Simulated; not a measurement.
# Ge2O4, a composed functional: a self-consistent calculation at fixed positions

Program: an electronic-structure code (development build), plane waves with its own PAW datasets. The cell matches entry 2104022 of the Crystallography Open Database, at 1.036 times its volume per atom.

## Input

Lengths are in Å, energies in eV and positions fractional. Keys for the starting density, mixing and convergence are left out.

```yaml
crystal:
  lattice:
    - [4.29973395, 0.0, 0.0]
    - [0.0, 4.25167697, 0.0]
    - [0.0, 0.0, 2.83677828]
  atoms:
    - { symbol: Ge, position: [0.0, 0.0, 0.0] }
    - { symbol: Ge, position: [0.5, 0.5, 0.5] }
    - { symbol: O, position: [0.304, 0.292, 0.0] }
    - { symbol: O, position: [0.696, 0.708, 0.0] }
    - { symbol: O, position: [0.804, 0.208, 0.5] }
    - { symbol: O, position: [0.196, 0.792, 0.5] }
kpoints:
  mp_grid: { grid: [4, 4, 6], shift: [0.0, 0.0, 0.0] }
magnetization:
  spin_polarized: false
scf:
  occupations: { method: tetrahedron }
  lower_state_search: "off"
hamiltonian:
  pseudopotentials: { kind: paw }
  xc: { exchange: r2scan, correlation: pbesol }
basis:
  ecutwfc: 500
```

## Result

- Free energy: -10897.1237 eV per cell, -1816.1873 eV per atom (its zero depends on the PAW datasets)
- Valence electrons: 52
- k-points at the start of the run: 36
- Spin: not polarised

Electrons near each atom are the smooth valence density's integral over a sphere (radii in Å: Ge 1.40, O 0.95). The spheres may overlap, only waves up to 11 Å⁻¹ are summed, and the values aren't ionic charges.

| Atom | Electrons |
|---|---|
| Ge 1 | 14.94 |
| Ge 2 | 14.94 |
| O 3 | 5.97 |
| O 4 | 5.97 |
| O 5 | 5.97 |
| O 6 | 5.97 |

Long-wave Fourier components of the smooth valence density, as its integral over the cell times exp(-iG·r), in electrons:

| h k l | d, Å | Re | Im |
|---|---|---|---|
| 1 1 0 | 3.023 | 20.5 | 0.00 |
| 1 -1 0 | 3.023 | 20.5 | 0.00 |
| 1 0 1 | 2.368 | 11.5 | 0.00 |
| 1 0 -1 | 2.368 | 11.5 | 0.00 |
| 0 1 1 | 2.360 | 12.6 | 0.00 |
| 0 1 -1 | 2.360 | 12.6 | 0.00 |
| 2 0 0 | 2.150 | 5.03 | 0.00 |
| 0 2 0 | 2.126 | 3.91 | 0.00 |
| 1 1 1 | 2.069 | -11.9 | 0.00 |
| 1 1 -1 | 2.069 | -11.9 | 0.00 |
| 1 -1 1 | 2.069 | 11.9 | 0.00 |
| 1 -1 -1 | 2.069 | 11.9 | 0.00 |
| 2 1 0 | 1.919 | 7.11 | 0.00 |
| 2 -1 0 | 1.919 | -7.11 | 0.00 |

This state isn't known to be the ground state.
